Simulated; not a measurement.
# HgC4F5, PBE: a self-consistent calculation at fixed positions

Program: an electronic-structure code (development build), plane waves with its own PAW datasets. The cell is a crystal's, with a point defect. It was generated, and needn't be a real material.

## Input

Lengths are in Å, energies in eV and positions fractional. Keys for the starting density, mixing and convergence are left out.

```yaml
crystal:
  lattice:
    - [4.88457, 0.029279, 0.016757]
    - [-1.634729, 5.425368, 0.017238]
    - [-2.079926, -2.307724, 5.507618]
  atoms:
    - { symbol: Hg, position: [0.015317, 0.996129, 0.980673] }
    - { symbol: C, position: [0.201346, 0.155825, 0.814395] }
    - { symbol: C, position: [0.774447, 0.854539, 0.188152] }
    - { symbol: F, position: [0.39483, 0.016233, 0.736091] }
    - { symbol: F, position: [0.601956, 0.995845, 0.247563] }
    - { symbol: C, position: [0.209508, 0.334911, 0.759441] }
    - { symbol: C, position: [0.78849, 0.674518, 0.264928] }
    - { symbol: F, position: [0.685951, 0.597207, 0.358972] }
    - { symbol: F, position: [0.043619, 0.44415, 0.782847] }
    - { symbol: F, position: [0.977044, 0.517973, 0.216931] }
kpoints:
  mp_grid: { grid: [4, 4, 3], shift: [0.5, 0.5, 0.5] }
magnetization:
  spin_polarized: false
scf:
  occupations: { method: fermi_dirac }
  lower_state_search: "off"
hamiltonian:
  pseudopotentials: { kind: paw }
  xc: pbe
total_charge: 1
basis:
  ecutwfc: 420
```

## Result

- Free energy: -18844.2548 eV per cell, -1884.4255 eV per atom (its zero depends on the PAW datasets)
- Energy extrapolated to zero smearing: -18844.1873 eV per cell
- Valence electrons: 70
- k-points at the start of the run: 24
- Spin: not polarised

Electrons near each atom are the smooth valence density's integral over a sphere (radii in Å: Hg 1.40, C 1.06, F 0.96). The spheres may overlap, only waves up to 11 Å⁻¹ are summed, and the values aren't ionic charges.

| Atom | Electrons |
|---|---|
| Hg 1 | 18.84 |
| C 2 | 5.00 |
| C 3 | 4.75 |
| F 4 | 6.67 |
| F 5 | 6.75 |
| C 6 | 5.80 |
| C 7 | 7.21 |
| F 8 | 7.32 |
| F 9 | 6.99 |
| F 10 | 6.71 |

Long-wave Fourier components of the smooth valence density, as its integral over the cell times exp(-iG·r), in electrons:

| h k l | d, Å | Re | Im |
|---|---|---|---|
| 0 0 1 | 5.524 | 17.6 | -2.90 |
| 0 1 0 | 5.027 | 12.7 | 1.94 |
| 0 1 -1 | 4.717 | 1.44 | -8.55 |
| 1 0 -1 | 4.392 | -5.02 | -9.06 |
| 1 0 0 | 4.230 | 17.9 | 3.20 |
| 1 -1 0 | 4.157 | 9.72 | -2.78 |
| 1 -1 -1 | 3.509 | 11.7 | 2.00 |
| 0 1 1 | 3.166 | 27.3 | 2.95 |
| 1 -1 1 | 3.161 | 9.18 | 0.83 |
| 1 1 -1 | 3.137 | 5.79 | 0.21 |
| 1 0 -2 | 2.971 | 10.4 | -3.53 |
| 0 1 -2 | 2.938 | 11.3 | 3.78 |
| 1 0 1 | 2.823 | 35.5 | -1.07 |
| 0 0 2 | 2.762 | -15.9 | 7.41 |

This state isn't known to be the ground state.
